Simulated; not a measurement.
# MnSnRu2, HSE06: a self-consistent calculation at fixed positions

Program: an electronic-structure code (development build), plane waves with its own PAW datasets. The cell is a known structure type with other elements put in, at an estimated volume. It was generated, and needn't be a real material.

## Input

Lengths are in Å, energies in eV and positions fractional. Keys for the starting density, mixing and convergence are left out.

```yaml
crystal:
  lattice:
    - [0.0, 3.100498, 3.100498]
    - [3.100498, 0.0, 3.100498]
    - [3.100498, 3.100498, 0.0]
  atoms:
    - { symbol: Mn, position: [0.0, 0.0, 0.0], spin: 4.5 }
    - { symbol: Sn, position: [0.5, 0.5, 0.5] }
    - { symbol: Ru, position: [0.25, 0.25, 0.25], spin: 2.0 }
    - { symbol: Ru, position: [0.75, 0.75, 0.75], spin: 2.0 }
kpoints:
  mp_grid: { grid: [3, 3, 3], shift: [0, 0, 0] }
magnetization:
  spin_polarized: true
scf:
  occupations: { method: fermi_dirac }
hamiltonian:
  pseudopotentials: { kind: paw }
  xc: hse06
basis:
  ecutwfc: 420
```

## Result

The hybrid ran on the mesh above. Its free energy and density were then corrected to a 5×5×5 mesh, by adding the change that a PBE run showed between the two meshes.

- Free energy: -21688.0785 eV per cell, -5422.0196 eV per atom (its zero depends on the PAW datasets)
- Valence electrons: 61
- Spin: collinear
- Total spin moment of the cell: about 3.1 μB

Electrons near each atom are the smooth valence density's integral over a sphere (radii in Å: Mn 1.40, Sn 1.40, Ru 1.40). The spheres may overlap, only waves up to 11 Å⁻¹ are summed, and the values aren't ionic charges. The spin moments are the program's own, from other spheres that don't overlap.

| Atom | Electrons | Spin moment, μB |
|---|---|---|
| Mn 1 | 14.44 | 3.94 |
| Sn 2 | 12.66 | -0.02 |
| Ru 3 | 15.30 | -0.29 |
| Ru 4 | 15.30 | -0.29 |

Long-wave Fourier components of the smooth valence density, as its integral over the cell times exp(-iG·r), in electrons:

| h k l | d, Å | Re | Im |
|---|---|---|---|
| 0 0 1 | 3.580 | 2.04 | 0.00 |
| 0 1 0 | 3.580 | 2.04 | 0.00 |
| 1 0 0 | 3.580 | 2.04 | 0.00 |
| 1 1 1 | 3.580 | 2.04 | 0.00 |
| 0 1 1 | 3.100 | -0.97 | 0.00 |
| 1 0 1 | 3.100 | -1.03 | 0.00 |
| 1 1 0 | 3.100 | -1.03 | 0.00 |
| 0 1 -1 | 2.192 | 27.3 | 0.00 |
| 1 0 -1 | 2.192 | 27.3 | 0.00 |
| 1 1 2 | 2.192 | 27.3 | 0.00 |
| 1 2 1 | 2.192 | 27.3 | 0.00 |
| 1 -1 0 | 2.192 | 27.3 | 0.00 |
| 2 1 1 | 2.192 | 27.3 | 0.00 |
| 0 1 2 | 1.870 | 2.23 | 0.00 |

This state isn't known to be the ground state.
